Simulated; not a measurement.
# BiAlO2, r2SCAN: a self-consistent calculation at fixed positions

Program: an electronic-structure code (development build), plane waves with its own PAW datasets. The cell is a known structure type with other elements put in, then strained and with its atoms displaced. It was generated, and needn't be a real material.

## Input

Lengths are in Å, energies in eV and positions fractional. Keys for the starting density, mixing and convergence are left out.

```yaml
crystal:
  lattice:
    - [1.573009, 2.685339, 0.02669]
    - [-1.528951, 2.659903, -0.004028]
    - [0.042008, -1.757598, 5.568991]
  atoms:
    - { symbol: Bi, position: [0.983702, 0.015717, 0.996267] }
    - { symbol: Al, position: [0.49548, 0.509562, 0.504812] }
    - { symbol: O, position: [0.21688, 0.263337, 0.692624] }
    - { symbol: O, position: [0.77507, 0.772899, 0.320429] }
kpoints:
  mp_grid: { grid: [7, 7, 3], shift: [0.5, 0.5, 0.5] }
magnetization:
  spin_polarized: false
scf:
  occupations: { method: cold, width: 0.0231 }
  lower_state_search: "off"
hamiltonian:
  pseudopotentials: { kind: paw }
  xc: r2scan
basis:
  ecutwfc: 500
```

## Result

- Free energy: -14088.4657 eV per cell, -3522.1164 eV per atom (its zero depends on the PAW datasets)
- Energy extrapolated to zero smearing: -14088.4657 eV per cell
- Valence electrons: 30
- k-points at the start of the run: 74
- Spin: not polarised

Electrons near each atom are the smooth valence density's integral over a sphere (radii in Å: Bi 1.40, Al 1.40, O 0.95). The spheres may overlap, only waves up to 11 Å⁻¹ are summed, and the values aren't ionic charges.

| Atom | Electrons |
|---|---|
| Bi 1 | 12.98 |
| Al 2 | 2.64 |
| O 3 | 5.80 |
| O 4 | 5.78 |

Long-wave Fourier components of the smooth valence density, as its integral over the cell times exp(-iG·r), in electrons:

| h k l | d, Å | Re | Im |
|---|---|---|---|
| 0 0 1 | 5.576 | 6.07 | 0.50 |
| 0 0 2 | 2.788 | 1.90 | 0.81 |
| 1 0 0 | 2.676 | 8.10 | 0.74 |
| 1 1 -1 | 2.635 | 8.07 | -0.22 |
| 0 1 0 | 2.625 | 6.72 | -0.67 |
| 1 0 -1 | 2.555 | -1.29 | 0.00 |
| 1 1 0 | 2.552 | -1.28 | 0.71 |
| 0 1 -1 | 2.547 | -0.95 | -0.23 |
| 1 0 1 | 2.292 | 11.5 | 0.60 |
| 1 1 -2 | 2.243 | 11.2 | -0.27 |
| 0 1 1 | 2.233 | 11.6 | -1.38 |
| 0 1 -2 | 2.097 | 9.43 | -0.84 |
| 1 1 1 | 2.096 | 8.64 | -0.38 |
| 1 0 -2 | 2.080 | 8.60 | 0.68 |

This state isn't known to be the ground state.
